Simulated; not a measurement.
# Cd2Cu4Ge2S8, a composed functional: a self-consistent calculation at fixed positions

Program: an electronic-structure code (development build), plane waves with its own PAW datasets. The cell is a known structure type with other elements put in, at an estimated volume. It was generated, and needn't be a real material.

## Input

Lengths are in Å, energies in eV and positions fractional. Keys for the starting density, mixing and convergence are left out.

```yaml
crystal:
  lattice:
    - [7.68953328, 0.0, 0.0]
    - [0.0, 6.54970586, 0.0]
    - [0.0, 0.0, 6.31576128]
  atoms:
    - { symbol: Cd, position: [0.0, 0.34757, 0.87283] }
    - { symbol: Cd, position: [0.5, 0.65243, 0.37283] }
    - { symbol: Cu, position: [0.24779, 0.17667, 0.36705] }
    - { symbol: Cu, position: [0.25221, 0.82333, 0.86705] }
    - { symbol: Cu, position: [0.75221, 0.17667, 0.36705] }
    - { symbol: Cu, position: [0.74779, 0.82333, 0.86705] }
    - { symbol: Ge, position: [0.0, 0.68042, 0.3742] }
    - { symbol: Ge, position: [0.5, 0.31958, 0.8742] }
    - { symbol: S, position: [0.0, 0.3642, 0.468] }
    - { symbol: S, position: [0.5, 0.6358, 0.968] }
    - { symbol: S, position: [0.0, 0.7045, 0.0337] }
    - { symbol: S, position: [0.5, 0.2955, 0.5337] }
    - { symbol: S, position: [0.27593, 0.16155, 0.9983] }
    - { symbol: S, position: [0.22407, 0.83845, 0.4983] }
    - { symbol: S, position: [0.72407, 0.16155, 0.9983] }
    - { symbol: S, position: [0.77593, 0.83845, 0.4983] }
kpoints:
  mp_grid: { grid: [3, 3, 3], shift: [0.5, 0.0, 0.0] }
magnetization:
  spin_polarized: false
scf:
  occupations: { method: fermi_dirac, width: 0.0477 }
  lower_state_search: "off"
hamiltonian:
  pseudopotentials: { kind: paw }
  xc:
    exchange: { pbe: { weight: 1.0, kappa: 0.763, mu: 0.1851 } }
    correlation: pbesol
basis:
  ecutwfc: 420
```

## Result

- Free energy: -58687.7155 eV per cell, -3667.9822 eV per atom (its zero depends on the PAW datasets)
- Energy extrapolated to zero smearing: -58687.7155 eV per cell
- Valence electrons: 192
- k-points at the start of the run: 8
- Spin: not polarised

Electrons near each atom are the smooth valence density's integral over a sphere (radii in Å: Cd 1.40, Cu 1.40, Ge 1.40, S 1.32). The spheres may overlap, only waves up to 11 Å⁻¹ are summed, and the values aren't ionic charges.

| Atom | Electrons |
|---|---|
| Cd 1 | 18.73 |
| Cd 2 | 18.73 |
| Cu 3 | 18.65 |
| Cu 4 | 18.65 |
| Cu 5 | 18.65 |
| Cu 6 | 18.65 |
| Ge 7 | 13.71 |
| Ge 8 | 13.71 |
| S 9 | 5.51 |
| S 10 | 5.51 |
| S 11 | 5.52 |
| S 12 | 5.52 |
| S 13 | 5.49 |
| S 14 | 5.49 |
| S 15 | 5.49 |
| S 16 | 5.49 |

Long-wave Fourier components of the smooth valence density, as its integral over the cell times exp(-iG·r), in electrons:

| h k l | d, Å | Re | Im |
|---|---|---|---|
| 0 1 0 | 6.550 | 1.34 | 0.00 |
| 1 1 0 | 4.986 | 0.00 | -2.84 |
| 1 -1 0 | 4.986 | 0.00 | 2.84 |
| 1 0 1 | 4.881 | 3.45 | 3.09 |
| 1 0 -1 | 4.881 | 3.45 | -3.09 |
| 0 1 1 | 4.546 | -9.76 | 6.65 |
| 0 1 -1 | 4.546 | 9.76 | 6.65 |
| 1 1 1 | 3.913 | -4.81 | -5.12 |
| 1 1 -1 | 3.913 | -4.81 | 5.12 |
| 1 -1 1 | 3.913 | -4.81 | -5.12 |
| 1 -1 -1 | 3.913 | -4.81 | 5.12 |
| 2 0 0 | 3.845 | -11.0 | 0.00 |
| 2 1 0 | 3.316 | -63.9 | 0.00 |
| 2 -1 0 | 3.316 | -63.9 | 0.00 |

This state isn't known to be the ground state.
